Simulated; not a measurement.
# FeInTi, r2SCAN +U: a self-consistent calculation at fixed positions

Program: an electronic-structure code (development build), plane waves with its own PAW datasets. The cell is a known structure type with other elements put in, then strained and with its atoms displaced. It was generated, and needn't be a real material.

## Input

Lengths are in Å, energies in eV and positions fractional. Keys for the starting density, mixing and convergence are left out.

```yaml
crystal:
  lattice:
    - [0.034284, 3.15797, 3.15776]
    - [3.185049, 0.020238, 3.171806]
    - [3.148454, 3.135421, 0.056833]
  atoms:
    - { symbol: Fe, position: [0.006371, 0.998683, 0.003932] }
    - { symbol: In, position: [0.478106, 0.514719, 0.512665] }
    - { symbol: Ti, position: [0.276229, 0.250855, 0.248999] }
kpoints:
  mp_grid: { grid: [5, 5, 5], shift: [0.0, 0.5, 0.0] }
magnetization:
  spin_polarized: false
scf:
  occupations: { method: fermi_dirac, width: 0.0102 }
  lower_state_search: "off"
hamiltonian:
  pseudopotentials: { kind: paw }
  xc: r2scan
  hubbard:
    projectors: all-electron-ortho-atomic
    sites:
      - { species: Fe, l: d, u_eff: 2.7 }
      - { species: Ti, l: d, u_eff: 5.74 }
basis:
  ecutwfc: 500
```

## Result

- Free energy: -12591.9372 eV per cell, -4197.3124 eV per atom (its zero depends on the PAW datasets)
- Energy extrapolated to zero smearing: -12591.9370 eV per cell
- Valence electrons: 41
- k-points at the start of the run: 63
- Spin: not polarised

Electrons near each atom are the smooth valence density's integral over a sphere (radii in Å: Fe 1.40, In 1.40, Ti 1.40). The spheres may overlap, only waves up to 11 Å⁻¹ are summed, and the values aren't ionic charges.

| Atom | Electrons |
|---|---|
| Fe 1 | 15.36 |
| In 2 | 11.72 |
| Ti 3 | 10.78 |

Eigenvalues of the Hubbard occupation matrices (for one spin):

- Fe 1 3d: 0.29 0.35 0.93 0.93 0.94
- Ti 3 3d: 0.06 0.07 0.19 0.22 0.74

Long-wave Fourier components of the smooth valence density, as its integral over the cell times exp(-iG·r), in electrons:

| h k l | d, Å | Re | Im |
|---|---|---|---|
| 1 1 1 | 3.670 | 5.12 | 7.73 |
| 0 1 0 | 3.638 | 3.77 | -7.26 |
| 1 0 0 | 3.617 | 2.50 | -9.79 |
| 0 0 1 | 3.582 | 3.84 | -7.66 |
| 0 1 1 | 3.149 | 12.0 | -1.53 |
| 1 0 1 | 3.136 | 12.2 | 0.90 |
| 1 1 0 | 3.136 | 12.2 | 1.26 |
| 1 2 1 | 2.247 | 20.3 | -2.08 |
| 2 1 1 | 2.233 | 20.1 | -2.17 |
| 1 -1 0 | 2.223 | 20.1 | -0.09 |
| 1 1 2 | 2.221 | 19.9 | -2.20 |
| 0 1 -1 | 2.203 | 19.9 | 0.17 |
| 1 0 -1 | 2.197 | 19.7 | 0.11 |
| 1 2 2 | 1.911 | 3.03 | -4.03 |

This state isn't known to be the ground state.
